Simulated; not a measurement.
# BTlAl4Sb4, a composed functional: a self-consistent calculation at fixed positions

Program: an electronic-structure code (development build), plane waves with its own PAW datasets. The cell is a stack of two films. It was generated, and needn't be a real material.

## Input

Lengths are in Å, energies in eV and positions fractional. Keys for the starting density, mixing and convergence are left out.

```yaml
crystal:
  lattice:
    - [4.028191, 0.019643, 0.042542]
    - [-2.031107, -3.501339, 0.015979]
    - [0.202057, -0.204292, 19.209818]
  atoms:
    - { symbol: B, position: [0.823459, 0.217616, 0.107458] }
    - { symbol: Tl, position: [0.515283, 0.575472, 0.038282] }
    - { symbol: Al, position: [0.650825, 0.19946, 0.244264] }
    - { symbol: Al, position: [0.994311, 0.864481, 0.445345] }
    - { symbol: Al, position: [0.322724, 0.531298, 0.64582] }
    - { symbol: Al, position: [0.66254, 0.186707, 0.847825] }
    - { symbol: Sb, position: [0.006566, 0.884853, 0.294246] }
    - { symbol: Sb, position: [0.333014, 0.527302, 0.490858] }
    - { symbol: Sb, position: [0.64773, 0.191593, 0.696355] }
    - { symbol: Sb, position: [0.008059, 0.885638, 0.898422] }
kpoints:
  mp_grid: { grid: [5, 5, 1], shift: [0.5, 0.0, 0.0] }
magnetization:
  spin_polarized: false
scf:
  occupations: { method: gaussian, width: 0.035 }
  lower_state_search: "off"
hamiltonian:
  pseudopotentials: { kind: paw }
  xc: { exchange: rpbe, correlation: lyp }
basis:
  ecutwfc: 420
```

## Result

- Free energy: -39718.7878 eV per cell, -3971.8788 eV per atom (its zero depends on the PAW datasets)
- Energy extrapolated to zero smearing: -39718.7864 eV per cell
- Valence electrons: 88
- k-points at the start of the run: 13
- Spin: not polarised

Electrons near each atom are the smooth valence density's integral over a sphere (radii in Å: B 1.15, Tl 1.40, Al 1.40, Sb 1.40). The spheres may overlap, only waves up to 11 Å⁻¹ are summed, and the values aren't ionic charges.

| Atom | Electrons |
|---|---|
| B 1 | 2.17 |
| Tl 2 | 11.22 |
| Al 3 | 2.23 |
| Al 4 | 2.32 |
| Al 5 | 2.23 |
| Al 6 | 2.25 |
| Sb 7 | 13.42 |
| Sb 8 | 13.46 |
| Sb 9 | 13.42 |
| Sb 10 | 13.41 |

Long-wave Fourier components of the smooth valence density, as its integral over the cell times exp(-iG·r), in electrons:

| h k l | d, Å | Re | Im |
|---|---|---|---|
| 0 0 1 | 19.203 | 0.17 | 3.60 |
| 0 0 2 | 9.602 | 4.31 | 6.83 |
| 0 0 3 | 6.401 | 9.30 | 4.04 |
| 0 0 4 | 4.801 | 12.6 | 2.89 |
| 0 0 5 | 3.841 | -40.3 | -18.7 |
| 1 -1 0 | 3.504 | 13.5 | -3.51 |
| 0 1 0 | 3.491 | 2.40 | 6.84 |
| 1 0 0 | 3.473 | 1.43 | 1.37 |
| 1 -1 1 | 3.452 | 9.44 | -21.3 |
| 0 1 1 | 3.447 | 17.3 | 7.81 |
| 1 -1 -1 | 3.442 | 7.58 | 4.17 |
| 1 0 1 | 3.435 | -1.99 | 0.44 |
| 0 1 -1 | 3.422 | -4.84 | 4.07 |
| 1 0 -1 | 3.401 | 10.6 | 16.2 |

This state isn't known to be the ground state.
